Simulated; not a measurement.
# Se2Cu3Cl2O6, PBE: a self-consistent calculation at fixed positions

Program: an electronic-structure code (development build), plane waves with its own PAW datasets. The cell is strained, with displaced atoms. It was generated, and needn't be a real material.

## Input

Lengths are in Å, energies in eV and positions fractional. Keys for the starting density, mixing and convergence are left out.

```yaml
crystal:
  lattice:
    - [4.567182, 3.220981, -0.069196]
    - [4.5567, -3.205918, 0.077719]
    - [2.671763, 0.172537, -7.175457]
  atoms:
    - { symbol: Se, position: [0.819793, 0.873826, 0.729746] }
    - { symbol: Se, position: [0.140005, 0.145577, 0.285023] }
    - { symbol: Cu, position: [0.99649, 0.001251, 9.0e-06] }
    - { symbol: Cu, position: [0.421798, 0.421768, 0.816226] }
    - { symbol: Cu, position: [0.567733, 0.563263, 0.172849] }
    - { symbol: Cl, position: [0.312886, 0.279897, 0.605452] }
    - { symbol: Cl, position: [0.722086, 0.708137, 0.34301] }
    - { symbol: O, position: [0.731936, 0.122042, 0.837381] }
    - { symbol: O, position: [0.859035, 0.297562, 0.151249] }
    - { symbol: O, position: [0.283174, 0.866544, 0.165553] }
    - { symbol: O, position: [0.137148, 0.739013, 0.859364] }
    - { symbol: O, position: [0.332626, 0.360973, 0.139199] }
    - { symbol: O, position: [0.64826, 0.665317, 0.852358] }
kpoints:
  mp_grid: { grid: [4, 4, 3], shift: [0.0, 0.5, 0.0] }
magnetization:
  spin_polarized: false
scf:
  occupations: { method: fermi_dirac }
  lower_state_search: "off"
hamiltonian:
  pseudopotentials: { kind: paw }
  xc: pbe
basis:
  ecutwfc: 420
```

## Result

- Free energy: -36368.7376 eV per cell, -2797.5952 eV per atom (its zero depends on the PAW datasets)
- Energy extrapolated to zero smearing: -36368.6542 eV per cell
- Valence electrons: 139
- k-points at the start of the run: 24
- Spin: not polarised

Electrons near each atom are the smooth valence density's integral over a sphere (radii in Å: Se 1.40, Cu 1.40, Cl 1.28, O 0.95). The spheres may overlap, only waves up to 11 Å⁻¹ are summed, and the values aren't ionic charges.

| Atom | Electrons |
|---|---|
| Se 1 | 16.34 |
| Se 2 | 15.43 |
| Cu 3 | 18.68 |
| Cu 4 | 18.54 |
| Cu 5 | 19.10 |
| Cl 6 | 6.17 |
| Cl 7 | 6.20 |
| O 8 | 5.82 |
| O 9 | 5.62 |
| O 10 | 5.64 |
| O 11 | 5.57 |
| O 12 | 5.59 |
| O 13 | 5.72 |

Long-wave Fourier components of the smooth valence density, as its integral over the cell times exp(-iG·r), in electrons:

| h k l | d, Å | Re | Im |
|---|---|---|---|
| 0 0 1 | 7.172 | 40.0 | -0.67 |
| 0 1 0 | 5.168 | 0.76 | -1.69 |
| 1 0 0 | 5.103 | -3.00 | 1.28 |
| 1 0 1 | 4.742 | -7.30 | -1.64 |
| 0 1 1 | 4.586 | -6.34 | 6.32 |
| 1 1 1 | 4.410 | -19.3 | -1.16 |
| 1 1 0 | 4.276 | 29.4 | 1.42 |
| 0 1 -1 | 3.886 | 8.10 | -0.98 |
| 1 0 -1 | 3.748 | 12.4 | 4.34 |
| 0 0 2 | 3.586 | -35.6 | 0.60 |
| 1 1 2 | 3.390 | -5.34 | -1.44 |
| 1 0 2 | 3.344 | 21.5 | 0.77 |
| 0 1 2 | 3.219 | 15.2 | 3.22 |
| 1 1 -1 | 3.214 | 81.8 | 2.05 |

This state isn't known to be the ground state.
